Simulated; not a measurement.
# Cs2Cr2Cl6, r2SCAN: a self-consistent calculation at fixed positions

Program: an electronic-structure code (development build), plane waves with its own PAW datasets. The cell is strained, with displaced atoms. It was generated, and needn't be a real material.

## Input

Lengths are in Å, energies in eV and positions fractional. Keys for the starting density, mixing and convergence are left out.

```yaml
crystal:
  lattice:
    - [3.544363, 6.213982, -0.015061]
    - [-3.54776, 6.215943, -0.00984]
    - [-0.004478, -0.012332, 6.122209]
  atoms:
    - { symbol: Cs, position: [0.334973, 0.326627, 0.74498] }
    - { symbol: Cs, position: [0.667511, 0.668598, 0.26011] }
    - { symbol: Cr, position: [0.005118, 0.994287, 0.016058] }
    - { symbol: Cr, position: [0.004748, 0.015849, 0.520292] }
    - { symbol: Cl, position: [0.159226, 0.699084, 0.292568] }
    - { symbol: Cl, position: [0.309159, 0.856522, 0.778074] }
    - { symbol: Cl, position: [0.16722, 0.145643, 0.287009] }
    - { symbol: Cl, position: [0.862927, 0.278558, 0.800457] }
    - { symbol: Cl, position: [0.688006, 0.154388, 0.272097] }
    - { symbol: Cl, position: [0.841299, 0.845787, 0.771996] }
kpoints:
  mp_grid: { grid: [3, 3, 3], shift: [0.0, 0.5, 0.5] }
magnetization:
  spin_polarized: false
scf:
  occupations: { method: fermi_dirac }
  lower_state_search: "off"
hamiltonian:
  pseudopotentials: { kind: paw }
  xc: r2scan
basis:
  ecutwfc: 500
```

## Result

- Free energy: -24651.6905 eV per cell, -2465.1690 eV per atom (its zero depends on the PAW datasets)
- Energy extrapolated to zero smearing: -24651.4616 eV per cell
- Valence electrons: 88
- k-points at the start of the run: 14
- Spin: not polarised

Electrons near each atom are the smooth valence density's integral over a sphere (radii in Å: Cs 1.40, Cr 1.40, Cl 1.28). The spheres may overlap, only waves up to 11 Å⁻¹ are summed, and the values aren't ionic charges.

| Atom | Electrons |
|---|---|
| Cs 1 | 6.68 |
| Cs 2 | 6.68 |
| Cr 3 | 13.36 |
| Cr 4 | 13.31 |
| Cl 5 | 6.28 |
| Cl 6 | 6.29 |
| Cl 7 | 6.29 |
| Cl 8 | 6.37 |
| Cl 9 | 6.26 |
| Cl 10 | 6.26 |

Long-wave Fourier components of the smooth valence density, as its integral over the cell times exp(-iG·r), in electrons:

| h k l | d, Å | Re | Im |
|---|---|---|---|
| 1 1 0 | 6.215 | 27.2 | -1.72 |
| 0 1 0 | 6.161 | 29.7 | -1.13 |
| 1 0 0 | 6.159 | 27.1 | -1.43 |
| 0 0 1 | 6.122 | -0.65 | 0.30 |
| 1 1 -1 | 4.370 | 2.44 | -0.18 |
| 1 1 1 | 4.353 | -0.86 | -0.40 |
| 1 0 -1 | 4.349 | -1.51 | 1.20 |
| 0 1 -1 | 4.344 | -2.06 | 0.12 |
| 0 1 1 | 4.341 | 2.64 | 2.57 |
| 1 0 1 | 4.335 | 2.14 | 3.41 |
| 1 2 0 | 3.578 | 20.7 | -3.10 |
| 2 1 0 | 3.577 | 20.0 | -2.19 |
| 1 -1 0 | 3.546 | 20.7 | 0.15 |
| 2 2 0 | 3.107 | 5.88 | -2.30 |

This state isn't known to be the ground state.
